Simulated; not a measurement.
# ErNi2Si2, r2SCAN: a self-consistent calculation at fixed positions

Program: an electronic-structure code (development build), plane waves with its own PAW datasets. The cell is a crystal's, with a point defect. It was generated, and needn't be a real material.

## Input

Lengths are in Å, energies in eV and positions fractional. Keys for the starting density, mixing and convergence are left out.

```yaml
crystal:
  lattice:
    - [0.060901, 3.970332, -0.015481]
    - [4.097606, 0.060901, 0.041419]
    - [2.030723, 2.033756, -4.71556]
  atoms:
    - { symbol: Er, position: [0.001947, 0.985912, 0.016949] }
    - { symbol: Ni, position: [0.729586, 0.241665, 0.509574] }
    - { symbol: Ni, position: [0.220938, 0.723377, 0.52867] }
    - { symbol: Si, position: [0.414336, 0.403786, 0.239561] }
    - { symbol: Si, position: [0.629163, 0.655615, 0.734922] }
kpoints:
  mp_grid: { grid: [5, 5, 4], shift: [0.5, 0.5, 0.5] }
magnetization:
  spin_polarized: false
scf:
  occupations: { method: gaussian, width: 0.0566 }
  lower_state_search: standard
hamiltonian:
  pseudopotentials: { kind: paw }
  xc: r2scan
basis:
  ecutwfc: 500
```

## Result

- Free energy: -25068.6338 eV per cell, -5013.7268 eV per atom (its zero depends on the PAW datasets)
- Energy extrapolated to zero smearing: -25068.6097 eV per cell
- Valence electrons: 66
- k-points at the start of the run: 50
- Spin: not polarised

Electrons near each atom are the smooth valence density's integral over a sphere (radii in Å: Er 1.40, Ni 1.38, Si 1.40). The spheres may overlap, only waves up to 11 Å⁻¹ are summed, and the values aren't ionic charges.

| Atom | Electrons |
|---|---|
| Er 1 | 19.99 |
| Ni 2 | 17.96 |
| Ni 3 | 17.98 |
| Si 4 | 3.66 |
| Si 5 | 3.90 |

Long-wave Fourier components of the smooth valence density, as its integral over the cell times exp(-iG·r), in electrons:

| h k l | d, Å | Re | Im |
|---|---|---|---|
| 0 0 1 | 4.728 | -13.7 | 1.90 |
| 0 1 0 | 3.787 | 12.2 | 1.78 |
| 0 1 1 | 3.730 | 13.9 | -0.02 |
| 1 0 1 | 3.670 | 15.1 | -1.79 |
| 1 0 0 | 3.649 | 14.4 | 0.30 |
| 1 1 1 | 2.894 | -10.5 | -4.85 |
| 1 -1 0 | 2.808 | -10.9 | -2.52 |
| 0 1 -1 | 2.523 | 16.2 | 2.93 |
| 1 0 2 | 2.478 | 10.8 | -2.63 |
| 1 1 0 | 2.478 | 36.2 | 7.37 |
| 0 1 2 | 2.473 | 14.7 | -1.80 |
| 1 1 2 | 2.459 | 36.6 | -1.01 |
| 1 0 -1 | 2.458 | 11.0 | 0.44 |
| 1 -1 1 | 2.436 | 36.1 | -4.35 |

This state isn't known to be the ground state.
